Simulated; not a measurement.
# Zn2F4, PBE: a self-consistent calculation at fixed positions

Program: an electronic-structure code (development build), plane waves with its own PAW datasets. The cell is a slab in vacuum. It was generated, and needn't be a real material.

## Input

Lengths are in Å, energies in eV and positions fractional. Keys for the starting density, mixing and convergence are left out.

```yaml
crystal:
  lattice:
    - [6.752689, 0.0, 0.0]
    - [-0.000495, 3.229542, 0.0]
    - [0.0, 0.0, 10.95316]
  atoms:
    - { symbol: Zn, position: [0.613743, 0.914452, 0.240112] }
    - { symbol: Zn, position: [0.069504, 0.451951, 0.269149] }
    - { symbol: F, position: [0.087865, 0.991581, 0.143143] }
    - { symbol: F, position: [0.407125, 0.536161, 0.258022] }
    - { symbol: F, position: [0.623525, 0.912101, 0.059777] }
    - { symbol: F, position: [0.809293, 0.516574, 0.250101] }
kpoints:
  mp_grid: { grid: [3, 6, 1], shift: [0.5, 0.5, 0.0] }
magnetization:
  spin_polarized: false
scf:
  occupations: { method: gaussian, width: 0.0233 }
  lower_state_search: "off"
hamiltonian:
  pseudopotentials: { kind: paw }
  xc: pbe
basis:
  ecutwfc: 420
```

## Result

- Free energy: -9869.5434 eV per cell, -1644.9239 eV per atom (its zero depends on the PAW datasets)
- Energy extrapolated to zero smearing: -9869.5434 eV per cell
- Valence electrons: 52
- k-points at the start of the run: 9
- Spin: not polarised

Electrons near each atom are the smooth valence density's integral over a sphere (radii in Å: Zn 1.40, F 0.96). The spheres may overlap, only waves up to 11 Å⁻¹ are summed, and the values aren't ionic charges.

| Atom | Electrons |
|---|---|
| Zn 1 | 11.64 |
| Zn 2 | 11.40 |
| F 3 | 6.60 |
| F 4 | 6.67 |
| F 5 | 6.57 |
| F 6 | 6.77 |

Long-wave Fourier components of the smooth valence density, as its integral over the cell times exp(-iG·r), in electrons:

| h k l | d, Å | Re | Im |
|---|---|---|---|
| 0 0 1 | 10.953 | 10.1 | -44.5 |
| 1 0 0 | 6.753 | -0.75 | 6.26 |
| 1 0 1 | 5.748 | 1.65 | 2.30 |
| 1 0 -1 | 5.748 | -6.15 | 4.40 |
| 0 0 2 | 5.477 | -29.9 | -9.19 |
| 1 0 2 | 4.253 | -0.97 | -0.38 |
| 1 0 -2 | 4.253 | -4.77 | -0.97 |
| 0 0 3 | 3.651 | -0.28 | 21.4 |
| 2 0 0 | 3.376 | 7.63 | -17.1 |
| 0 1 0 | 3.229 | -1.49 | 7.02 |
| 2 0 1 | 3.227 | -11.1 | -15.3 |
| 2 0 -1 | 3.227 | 13.0 | -1.61 |
| 1 0 3 | 3.212 | -4.81 | 1.59 |
| 1 0 -3 | 3.212 | -0.87 | 1.63 |

This state isn't known to be the ground state.
